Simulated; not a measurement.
# Be2Re, a composed functional: a self-consistent calculation at fixed positions

Program: an electronic-structure code (development build), plane waves with its own PAW datasets. The cell is a known structure type with other elements put in, at an estimated volume. It was generated, and needn't be a real material.

## Input

Lengths are in Å, energies in eV and positions fractional. Keys for the starting density, mixing and convergence are left out.

```yaml
crystal:
  lattice:
    - [0.0, 2.392691, 2.392691]
    - [2.392691, 0.0, 2.392691]
    - [2.392691, 2.392691, 0.0]
  atoms:
    - { symbol: Be, position: [0.25, 0.25, 0.25] }
    - { symbol: Be, position: [0.75, 0.75, 0.75] }
    - { symbol: Re, position: [0.0, 0.0, 0.0] }
kpoints:
  mp_grid: { grid: [4, 4, 4], shift: [0, 0, 0] }
magnetization:
  spin_polarized: false
scf:
  occupations: { method: fermi_dirac }
hamiltonian:
  pseudopotentials: { kind: paw }
  xc:
    exchange: pbe
    correlation: pbe
    exx: { coeff: 0.177, omega: 0.119 }
basis:
  ecutwfc: 420
```

## Result

The hybrid ran on the mesh above. Its free energy and density were then corrected to a 6×6×6 mesh, by adding the change that a PBE run showed between the two meshes.

- Free energy: -11049.1275 eV per cell, -3683.0425 eV per atom (its zero depends on the PAW datasets)
- Valence electrons: 19
- k-points at the start of the run: 8
- Spin: not polarised

Electrons near each atom are the smooth valence density's integral over a sphere (radii in Å: Be 1.31, Re 1.40). The spheres may overlap, only waves up to 11 Å⁻¹ are summed, and the values aren't ionic charges.

| Atom | Electrons |
|---|---|
| Be 1 | 3.81 |
| Be 2 | 3.81 |
| Re 3 | 14.58 |

Long-wave Fourier components of the smooth valence density, as its integral over the cell times exp(-iG·r), in electrons:

| h k l | d, Å | Re | Im |
|---|---|---|---|
| 0 0 1 | 2.763 | 7.50 | 0.00 |
| 0 1 0 | 2.763 | 7.50 | 0.00 |
| 1 0 0 | 2.763 | 7.50 | 0.00 |
| 1 1 1 | 2.763 | 7.50 | 0.00 |
| 0 1 1 | 2.393 | 5.58 | 0.00 |
| 1 0 1 | 2.393 | 5.58 | 0.00 |
| 1 1 0 | 2.393 | 5.58 | 0.00 |
| 0 1 -1 | 1.692 | 3.10 | 0.00 |
| 1 0 -1 | 1.692 | 3.10 | 0.00 |
| 1 1 2 | 1.692 | 3.10 | 0.00 |
| 1 -1 0 | 1.692 | 3.10 | 0.00 |
| 1 2 1 | 1.692 | 3.10 | 0.00 |
| 2 1 1 | 1.692 | 3.10 | 0.00 |
| 0 1 2 | 1.443 | 1.97 | 0.00 |

This state isn't known to be the ground state.
